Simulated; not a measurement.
# Pb2Se2, r2SCAN: a self-consistent calculation at fixed positions

Program: an electronic-structure code (development build), plane waves with its own PAW datasets. The cell is a known structure type with other elements put in, then strained and with its atoms displaced. It was generated, and needn't be a real material.

## Input

Lengths are in Å, energies in eV and positions fractional. Keys for the starting density, mixing and convergence are left out.

```yaml
crystal:
  lattice:
    - [4.529048, -0.085367, -0.028656]
    - [2.380442, -6.124996, 0.085704]
    - [0.028709, 0.073804, -4.400359]
  atoms:
    - { symbol: Pb, position: [0.10875, 0.714087, 0.674618] }
    - { symbol: Pb, position: [0.960452, 0.221049, 0.290627] }
    - { symbol: Se, position: [0.242771, 0.293035, 0.702346] }
    - { symbol: Se, position: [0.68677, 0.738656, 0.303353] }
kpoints:
  mp_grid: { grid: [4, 3, 4], shift: [0.5, 0.0, 0.0] }
magnetization:
  spin_polarized: false
scf:
  occupations: { method: fermi_dirac }
  lower_state_search: "off"
hamiltonian:
  pseudopotentials: { kind: paw }
  xc: r2scan
basis:
  ecutwfc: 500
```

## Result

- Free energy: -34798.6633 eV per cell, -8699.6658 eV per atom (its zero depends on the PAW datasets)
- Energy extrapolated to zero smearing: -34798.6629 eV per cell
- Valence electrons: 60
- k-points at the start of the run: 24
- Spin: not polarised

Electrons near each atom are the smooth valence density's integral over a sphere (radii in Å: Pb 1.40, Se 1.40). The spheres may overlap, only waves up to 11 Å⁻¹ are summed, and the values aren't ionic charges.

| Atom | Electrons |
|---|---|
| Pb 1 | 12.08 |
| Pb 2 | 12.02 |
| Se 3 | 15.27 |
| Se 4 | 15.08 |

Long-wave Fourier components of the smooth valence density, as its integral over the cell times exp(-iG·r), in electrons:

| h k l | d, Å | Re | Im |
|---|---|---|---|
| 0 1 0 | 6.077 | -5.34 | 0.49 |
| 0 0 1 | 4.398 | -15.3 | -0.58 |
| 1 1 0 | 4.296 | -15.9 | -3.11 |
| 1 0 0 | 4.190 | 12.5 | -4.68 |
| 0 1 -1 | 3.621 | -4.84 | 3.33 |
| 0 1 1 | 3.507 | 8.39 | -7.69 |
| 1 2 0 | 3.078 | -2.62 | -2.31 |
| 1 1 1 | 3.075 | -15.6 | -1.52 |
| 1 1 -1 | 3.071 | 24.1 | 0.63 |
| 1 0 1 | 3.071 | 23.3 | 4.30 |
| 0 2 0 | 3.038 | -34.3 | -1.88 |
| 1 0 -1 | 2.997 | -29.2 | -1.00 |
| 1 -1 0 | 2.963 | 14.1 | 9.66 |
| 1 2 -1 | 2.541 | 21.8 | 1.19 |

This state isn't known to be the ground state.
